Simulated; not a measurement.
# RhN2C2Se2, revPBE0: a self-consistent calculation at fixed positions

Program: an electronic-structure code (development build), plane waves with its own PAW datasets. The cell is a known structure type with other elements put in, at an estimated volume. It was generated, and needn't be a real material.

## Input

Lengths are in Å, energies in eV and positions fractional. Keys for the starting density, mixing and convergence are left out.

```yaml
crystal:
  lattice:
    - [0.0, 3.868446, 0.0]
    - [5.534472, -1.934223, 0.0]
    - [1.812548, 0.0, -6.142618]
  atoms:
    - { symbol: Rh, position: [0.0, 0.0, 0.0] }
    - { symbol: "N", position: [0.86201, 0.72402, 0.82944] }
    - { symbol: "N", position: [0.13799, 0.27598, 0.17056] }
    - { symbol: C, position: [0.7618, 0.5236, 0.7829] }
    - { symbol: C, position: [0.2382, 0.4764, 0.2171] }
    - { symbol: Se, position: [0.6218, 0.2436, 0.739] }
    - { symbol: Se, position: [0.3782, 0.7564, 0.261] }
kpoints:
  mp_grid: { grid: [3, 2, 2], shift: [0, 0, 0] }
magnetization:
  spin_polarized: false
scf:
  occupations: { method: fermi_dirac }
hamiltonian:
  pseudopotentials: { kind: paw }
  xc: revpbe0
basis:
  ecutwfc: 420
```

## Result

The hybrid ran on the mesh above. Its free energy and density were then corrected to a 5×4×3 mesh, by adding the change that a revPBE run showed between the two meshes.

- Free energy: -18624.9397 eV per cell, -2660.7057 eV per atom (its zero depends on the PAW datasets)
- Valence electrons: 67
- k-points at the start of the run: 8
- Spin: not polarised

Electrons near each atom are the smooth valence density's integral over a sphere (radii in Å: Rh 1.40, N 1.02, C 1.06, Se 1.40). The spheres may overlap, only waves up to 11 Å⁻¹ are summed, and the values aren't ionic charges.

| Atom | Electrons |
|---|---|
| Rh 1 | 16.17 |
| N 2 | 5.21 |
| N 3 | 5.21 |
| C 4 | 4.75 |
| C 5 | 4.75 |
| Se 6 | 15.55 |
| Se 7 | 15.55 |

Long-wave Fourier components of the smooth valence density, as its integral over the cell times exp(-iG·r), in electrons:

| h k l | d, Å | Re | Im |
|---|---|---|---|
| 0 0 1 | 6.143 | 18.8 | 0.00 |
| 0 1 0 | 5.308 | 7.65 | 0.00 |
| 0 1 1 | 4.733 | 30.3 | 0.00 |
| 1 0 0 | 3.635 | 0.17 | 0.00 |
| 1 -1 0 | 3.635 | 0.17 | 0.00 |
| 0 1 -1 | 3.550 | -6.22 | 0.00 |
| 1 0 1 | 3.270 | -10.5 | 0.00 |
| 1 -1 -1 | 3.270 | -10.5 | 0.00 |
| 0 0 2 | 3.071 | -18.6 | 0.00 |
| 0 1 2 | 3.060 | 5.84 | 0.00 |
| 1 0 -1 | 3.003 | 37.6 | 0.00 |
| 1 -1 1 | 3.003 | 37.5 | 0.00 |
| 0 2 1 | 2.734 | 14.0 | 0.00 |
| 0 2 0 | 2.654 | -12.5 | 0.00 |

This state isn't known to be the ground state.
